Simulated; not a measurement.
# PrBa7O8, PBE: a self-consistent calculation at fixed positions

Program: an electronic-structure code (development build), plane waves with its own PAW datasets. The cell is a crystal's, with a point defect. It was generated, and needn't be a real material.

## Input

Lengths are in Å, energies in eV and positions fractional. Keys for the starting density, mixing and convergence are left out.

```yaml
crystal:
  lattice:
    - [0.0, 5.54510976, 5.54510976]
    - [5.54510976, 0.0, 5.54510976]
    - [5.54510976, 5.54510976, 0.0]
  atoms:
    - { symbol: Pr, position: [0.0, 0.0, 0.0], spin: 1.0 }
    - { symbol: Ba, position: [0.0, 0.0, 0.5] }
    - { symbol: Ba, position: [0.0, 0.5, 0.0] }
    - { symbol: Ba, position: [0.0, 0.5, 0.5] }
    - { symbol: Ba, position: [0.5, 0.0, 0.0] }
    - { symbol: Ba, position: [0.5, 0.0, 0.5] }
    - { symbol: Ba, position: [0.5, 0.5, 0.0] }
    - { symbol: Ba, position: [0.5, 0.5, 0.5] }
    - { symbol: O, position: [0.25, 0.25, 0.25] }
    - { symbol: O, position: [0.247026862, 0.247026862, 0.752973138] }
    - { symbol: O, position: [0.247026862, 0.752973138, 0.247026862] }
    - { symbol: O, position: [0.247026862, 0.752973138, 0.752973138] }
    - { symbol: O, position: [0.752973138, 0.247026862, 0.247026862] }
    - { symbol: O, position: [0.752973138, 0.247026862, 0.752973138] }
    - { symbol: O, position: [0.752973138, 0.752973138, 0.247026862] }
    - { symbol: O, position: [0.75, 0.75, 0.75] }
kpoints:
  mp_grid: { grid: [3, 3, 3], shift: [0.0, 0.0, 0.0] }
magnetization:
  spin_polarized: true
scf:
  occupations: { method: fermi_dirac }
hamiltonian:
  pseudopotentials: { kind: paw }
  xc: pbe
basis:
  ecutwfc: 420
total_charge: 2
```

## Result

- Free energy: -53160.5686 eV per cell, -3322.5355 eV per atom (its zero depends on the PAW datasets)
- Energy extrapolated to zero smearing: -53160.4123 eV per cell
- Valence electrons: 129
- k-points at the start of the run: 4
- Spin: collinear
- Total spin moment of the cell: about 1.4 μB

Electrons near each atom are the smooth valence density's integral over a sphere (radii in Å: Pr 1.40, Ba 1.40, O 0.95). The spheres may overlap, only waves up to 11 Å⁻¹ are summed, and the values aren't ionic charges. The spin moments are the program's own, from other spheres that don't overlap.

| Atom | Electrons | Spin moment, μB |
|---|---|---|
| Pr 1 | 10.13 | 1.80 |
| Ba 2 | 7.38 | 0.00 |
| Ba 3 | 7.38 | 0.00 |
| Ba 4 | 7.38 | 0.00 |
| Ba 5 | 7.38 | 0.00 |
| Ba 6 | 7.38 | 0.00 |
| Ba 7 | 7.38 | 0.00 |
| Ba 8 | 7.35 | -0.01 |
| O 9 | 5.53 | -0.03 |
| O 10 | 5.53 | -0.07 |
| O 11 | 5.53 | -0.07 |
| O 12 | 5.53 | -0.07 |
| O 13 | 5.53 | -0.07 |
| O 14 | 5.53 | -0.07 |
| O 15 | 5.53 | -0.07 |
| O 16 | 5.53 | -0.03 |

Long-wave Fourier components of the smooth valence density, as its integral over the cell times exp(-iG·r), in electrons:

| h k l | d, Å | Re | Im |
|---|---|---|---|
| 0 0 1 | 6.403 | 3.41 | 0.00 |
| 0 1 0 | 6.403 | 3.41 | 0.00 |
| 1 0 0 | 6.403 | 3.41 | 0.00 |
| 1 1 1 | 6.403 | 3.41 | 0.00 |
| 0 1 1 | 5.545 | 2.53 | 0.00 |
| 1 0 1 | 5.545 | 2.53 | 0.00 |
| 1 1 0 | 5.545 | 2.53 | 0.00 |
| 1 2 1 | 3.921 | 2.36 | 0.00 |
| 2 1 1 | 3.921 | 2.36 | 0.00 |
| 0 1 -1 | 3.921 | 2.36 | 0.00 |
| 1 0 -1 | 3.921 | 2.36 | 0.00 |
| 1 1 2 | 3.921 | 2.36 | 0.00 |
| 1 -1 0 | 3.921 | 2.36 | 0.00 |
| 0 1 2 | 3.344 | 2.03 | 0.00 |

This state isn't known to be the ground state. An open f shell has many self-consistent states, and a run often ends in a higher one.
